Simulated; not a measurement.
# Zn2SnCuS4, PBE: a self-consistent calculation at fixed positions

Program: an electronic-structure code (development build), plane waves with its own PAW datasets. The cell is a crystal's, with a point defect. It was generated, and needn't be a real material.

## Input

Lengths are in Å, energies in eV and positions fractional. Keys for the starting density, mixing and convergence are left out.

```yaml
crystal:
  lattice:
    - [0.091775, 5.556661, -0.091225]
    - [5.327259, 0.091775, -0.047746]
    - [2.756649, 2.914271, -5.344819]
  atoms:
    - { symbol: Zn, position: [0.748598, 0.248236, 0.506269] }
    - { symbol: Zn, position: [0.24253, 0.757599, 0.500537] }
    - { symbol: Sn, position: [0.002711, 0.995665, 0.995466] }
    - { symbol: Cu, position: [0.501796, 0.504123, 0.000606] }
    - { symbol: S, position: [0.616842, 0.622265, 0.253866] }
    - { symbol: S, position: [0.38041, 0.876053, 0.739387] }
    - { symbol: S, position: [0.133017, 0.121132, 0.242413] }
    - { symbol: S, position: [0.880424, 0.362811, 0.766474] }
kpoints:
  mp_grid: { grid: [4, 4, 4], shift: [0.5, 0.5, 0.5] }
magnetization:
  spin_polarized: false
scf:
  occupations: { method: fermi_dirac }
  lower_state_search: "off"
hamiltonian:
  pseudopotentials: { kind: paw }
  xc: pbe
basis:
  ecutwfc: 420
```

## Result

- Free energy: -22897.8586 eV per cell, -2862.2323 eV per atom (its zero depends on the PAW datasets)
- Energy extrapolated to zero smearing: -22897.8122 eV per cell
- Valence electrons: 81
- k-points at the start of the run: 32
- Spin: not polarised

Electrons near each atom are the smooth valence density's integral over a sphere (radii in Å: Zn 1.40, Sn 1.40, Cu 1.40, S 1.32). The spheres may overlap, only waves up to 11 Å⁻¹ are summed, and the values aren't ionic charges.

| Atom | Electrons |
|---|---|
| Zn 1 | 11.42 |
| Zn 2 | 11.55 |
| Sn 3 | 12.76 |
| Cu 4 | 18.71 |
| S 5 | 5.52 |
| S 6 | 5.55 |
| S 7 | 5.52 |
| S 8 | 5.59 |

Long-wave Fourier components of the smooth valence density, as its integral over the cell times exp(-iG·r), in electrons:

| h k l | d, Å | Re | Im |
|---|---|---|---|
| 0 0 1 | 5.273 | 7.97 | 0.63 |
| 1 0 1 | 4.981 | -6.32 | 0.98 |
| 1 0 0 | 4.847 | -5.99 | -0.32 |
| 0 1 1 | 4.786 | -6.33 | 0.60 |
| 0 1 0 | 4.721 | -5.20 | 0.49 |
| 1 1 1 | 3.908 | 6.91 | -0.44 |
| 1 -1 0 | 3.780 | 6.85 | -0.70 |
| 1 1 2 | 3.195 | 40.8 | 11.0 |
| 1 -1 1 | 3.088 | 39.5 | -10.6 |
| 1 1 0 | 3.087 | 40.3 | -11.4 |
| 1 -1 -1 | 3.057 | 40.3 | 11.7 |
| 1 0 2 | 3.015 | -6.24 | 1.17 |
| 0 1 2 | 2.957 | -6.41 | 0.40 |
| 1 0 -1 | 2.926 | -5.92 | -0.25 |

This state isn't known to be the ground state.
